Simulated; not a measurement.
# S2TlCo2, PBE: a self-consistent calculation at fixed positions

Program: an electronic-structure code (development build), plane waves with its own PAW datasets. The cell is strained, with displaced atoms. It was generated, and needn't be a real material.

## Input

Lengths are in Å, energies in eV and positions fractional. Keys for the starting density, mixing and convergence are left out.

```yaml
crystal:
  lattice:
    - [0.066184, 3.811625, 0.01558]
    - [3.498826, 0.066184, -0.007023]
    - [1.794666, 1.911926, -6.085281]
  atoms:
    - { symbol: S, position: [0.346794, 0.354808, 0.285559] }
    - { symbol: S, position: [0.685388, 0.695288, 0.684799] }
    - { symbol: Tl, position: [0.995581, 0.979188, 0.016829] }
    - { symbol: Co, position: [0.740895, 0.260424, 0.502596], spin: 3, spin_axis: [0.27084, 0.28854, -0.91836] }
    - { symbol: Co, position: [0.25013, 0.744839, 0.50809], spin: -3, spin_axis: [0.27084, 0.28854, -0.91836] }
kpoints:
  mp_grid: { grid: [5, 5, 3], shift: [0.5, 0.0, 0.5] }
magnetization:
  noncollinear: true
  spin_orbit: false
scf:
  occupations: { method: methfessel_paxton, width: 0.0307 }
hamiltonian:
  pseudopotentials: { kind: paw }
  xc: pbe
basis:
  ecutwfc: 420
```

## Result

- Free energy: -23501.7079 eV per cell, -4700.3416 eV per atom (its zero depends on the PAW datasets)
- Energy extrapolated to zero smearing: -23501.7079 eV per cell
- Valence electrons: 59
- k-points at the start of the run: 38
- Spin: spinor wavefunctions
- Total spin moment of the cell: about (0.4, 0.4, -1.4) μB

Electrons near each atom are the smooth valence density's integral over a sphere (radii in Å: S 1.32, Tl 1.40, Co 1.39). The spheres may overlap, only waves up to 11 Å⁻¹ are summed, and the values aren't ionic charges. The spin moments are the program's own, under a smooth weight round each atom that overlaps its neighbours', so an atom can show some of a neighbour's spin and they needn't add up to the total.

| Atom | Electrons | Spin moment (x, y, z), μB |
|---|---|---|
| S 1 | 5.57 | 0.02, 0.02, -0.07 |
| S 2 | 5.94 | 0.02, 0.02, -0.06 |
| Tl 3 | 11.22 | 0.00, 0.00, -0.01 |
| Co 4 | 17.49 | 0.17, 0.18, -0.59 |
| Co 5 | 17.37 | 0.18, 0.19, -0.59 |

Long-wave Fourier components of the smooth valence density, as the integral over the cell of the density times exp(-iG·r), in electrons:

| h k l | d, Å | Re | Im |
|---|---|---|---|
| 0 0 1 | 6.089 | -23.5 | -0.37 |
| 1 0 0 | 3.645 | 4.16 | 0.54 |
| 1 0 1 | 3.627 | 4.84 | -0.61 |
| 0 1 1 | 3.365 | 4.35 | 0.42 |
| 0 1 0 | 3.357 | 3.43 | 1.47 |
| 0 0 2 | 3.045 | 28.0 | -4.00 |
| 1 0 -1 | 2.790 | 11.0 | 0.00 |
| 1 0 2 | 2.766 | 8.73 | -0.73 |
| 0 1 2 | 2.655 | 9.29 | -0.35 |
| 0 1 -1 | 2.644 | 11.1 | 0.43 |
| 1 1 1 | 2.624 | -13.7 | 0.15 |
| 1 -1 0 | 2.531 | -13.5 | -1.38 |
| 1 1 0 | 2.412 | 25.7 | 1.55 |
| 1 1 2 | 2.408 | 27.1 | -1.46 |

This state isn't known to be the ground state.
